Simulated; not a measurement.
# Y3Au3Mg3, r2SCAN: a self-consistent calculation at fixed positions

Program: an electronic-structure code (development build), plane waves with its own PAW datasets. The cell is a known structure type with other elements put in, then strained and with its atoms displaced. It was generated, and needn't be a real material.

## Input

Lengths are in Å, energies in eV and positions fractional. Keys for the starting density, mixing and convergence are left out.

```yaml
crystal:
  lattice:
    - [3.884398, 6.715357, 0.005221]
    - [-3.943974, 6.749753, 0.001031]
    - [0.002241, 0.00193, 4.183362]
  atoms:
    - { symbol: "Y", position: [0.562858, 0.423266, 0.487443] }
    - { symbol: "Y", position: [0.419386, 0.019832, 0.51364] }
    - { symbol: "Y", position: [0.988182, 0.584211, 0.481911] }
    - { symbol: Au, position: [0.99044, 0.996657, 0.502847] }
    - { symbol: Mg, position: [0.234949, 0.757188, 0.983372] }
    - { symbol: Mg, position: [0.755282, 0.011979, 0.97138] }
    - { symbol: Mg, position: [0.006024, 0.227157, 0.035762] }
    - { symbol: Au, position: [0.347741, 0.349199, 0.001891] }
    - { symbol: Au, position: [0.650841, 0.684134, 0.95768] }
kpoints:
  mp_grid: { grid: [3, 3, 4], shift: [0.5, 0.0, 0.0] }
magnetization:
  spin_polarized: false
scf:
  occupations: { method: gaussian, width: 0.0396 }
  lower_state_search: "off"
hamiltonian:
  pseudopotentials: { kind: paw }
  xc: r2scan
basis:
  ecutwfc: 500
```

## Result

- Free energy: -56854.9893 eV per cell, -6317.2210 eV per atom (its zero depends on the PAW datasets)
- Energy extrapolated to zero smearing: -56854.9864 eV per cell
- Valence electrons: 120
- k-points at the start of the run: 19
- Spin: not polarised

Electrons near each atom are the smooth valence density's integral over a sphere (radii in Å: Y 1.40, Au 1.40, Mg 1.40). The spheres may overlap, only waves up to 11 Å⁻¹ are summed, and the values aren't ionic charges.

| Atom | Electrons |
|---|---|
| Y 1 | 8.75 |
| Y 2 | 8.70 |
| Y 3 | 8.68 |
| Au 4 | 17.93 |
| Mg 5 | 8.95 |
| Mg 6 | 9.00 |
| Mg 7 | 8.92 |
| Au 8 | 17.94 |
| Au 9 | 17.87 |

Long-wave Fourier components of the smooth valence density, as its integral over the cell times exp(-iG·r), in electrons:

| h k l | d, Å | Re | Im |
|---|---|---|---|
| 0 1 0 | 6.794 | 4.14 | 0.77 |
| 1 0 0 | 6.742 | 0.18 | 0.39 |
| 1 1 0 | 6.732 | 6.27 | 4.72 |
| 0 0 1 | 4.183 | 17.0 | 3.72 |
| 1 -1 0 | 3.914 | 29.0 | 5.32 |
| 1 2 0 | 3.909 | 27.2 | -1.47 |
| 2 1 0 | 3.879 | 27.2 | -5.62 |
| 0 1 -1 | 3.563 | -7.35 | -0.77 |
| 0 1 1 | 3.561 | -18.5 | 2.51 |
| 1 0 1 | 3.557 | -18.5 | -5.44 |
| 1 1 1 | 3.555 | -9.45 | -1.14 |
| 1 0 -1 | 3.552 | -12.1 | 2.61 |
| 1 1 -1 | 3.552 | -10.7 | 1.03 |
| 0 2 0 | 3.397 | 4.75 | -0.98 |

This state isn't known to be the ground state.
